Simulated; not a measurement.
# NaBeH3, a composed functional: a self-consistent calculation at fixed positions

Program: an electronic-structure code (development build), plane waves with its own PAW datasets. The cell is strained, with displaced atoms. It was generated, and needn't be a real material.

## Input

Lengths are in Å, energies in eV and positions fractional. Keys for the starting density, mixing and convergence are left out.

```yaml
crystal:
  lattice:
    - [3.310497, 0.007329, -0.002338]
    - [0.007329, 3.312068, 0.001514]
    - [-0.002338, 0.001514, 3.303654]
  atoms:
    - { symbol: Na, position: [0.49365, 0.471487, 0.489064] }
    - { symbol: Be, position: [0.987343, 0.017252, 0.010915] }
    - { symbol: H, position: [0.000118, 0.000985, 0.504439] }
    - { symbol: H, position: [0.494532, 0.982843, 0.017607] }
    - { symbol: H, position: [0.997838, 0.512634, 0.982548] }
kpoints:
  mp_grid: { grid: [5, 5, 5], shift: [0.0, 0.0, 0.0] }
magnetization:
  spin_polarized: false
scf:
  occupations: { method: fermi_dirac }
  lower_state_search: "off"
hamiltonian:
  pseudopotentials: { kind: paw }
  xc:
    exchange: { pbe: { weight: 1.0, kappa: 0.641, mu: 0.1087 } }
    correlation: pbesol
basis:
  ecutwfc: 420
```

## Result

- Free energy: -1610.2365 eV per cell, -322.0473 eV per atom (its zero depends on the PAW datasets)
- Energy extrapolated to zero smearing: -1610.2364 eV per cell
- Valence electrons: 14
- k-points at the start of the run: 63
- Spin: not polarised

Electrons near each atom are the smooth valence density's integral over a sphere (radii in Å: Na 1.40, Be 1.31, H 0.66). The spheres may overlap, only waves up to 11 Å⁻¹ are summed, and the values aren't ionic charges.

| Atom | Electrons |
|---|---|
| Na 1 | 8.48 |
| Be 2 | 2.15 |
| H 3 | 0.69 |
| H 4 | 0.69 |
| H 5 | 0.69 |

Long-wave Fourier components of the smooth valence density, as its integral over the cell times exp(-iG·r), in electrons:

| h k l | d, Å | Re | Im |
|---|---|---|---|
| 0 1 0 | 3.312 | -5.36 | -1.19 |
| 1 0 0 | 3.311 | -5.46 | -0.23 |
| 0 0 1 | 3.304 | -5.46 | -0.52 |
| 1 1 0 | 2.347 | 5.36 | 1.23 |
| 1 0 -1 | 2.340 | 5.48 | -0.28 |
| 0 1 1 | 2.340 | 5.30 | 1.40 |
| 0 1 -1 | 2.338 | 5.44 | 0.86 |
| 1 0 1 | 2.337 | 5.44 | 0.77 |
| 1 -1 0 | 2.336 | 5.42 | -0.77 |
| 1 1 -1 | 1.913 | -6.37 | -0.80 |
| 1 1 1 | 1.913 | -6.23 | -1.48 |
| 1 -1 -1 | 1.909 | -6.32 | 1.05 |
| 1 -1 1 | 1.906 | -6.40 | 0.36 |
| 0 2 0 | 1.656 | 5.15 | 1.59 |

This state isn't known to be the ground state.
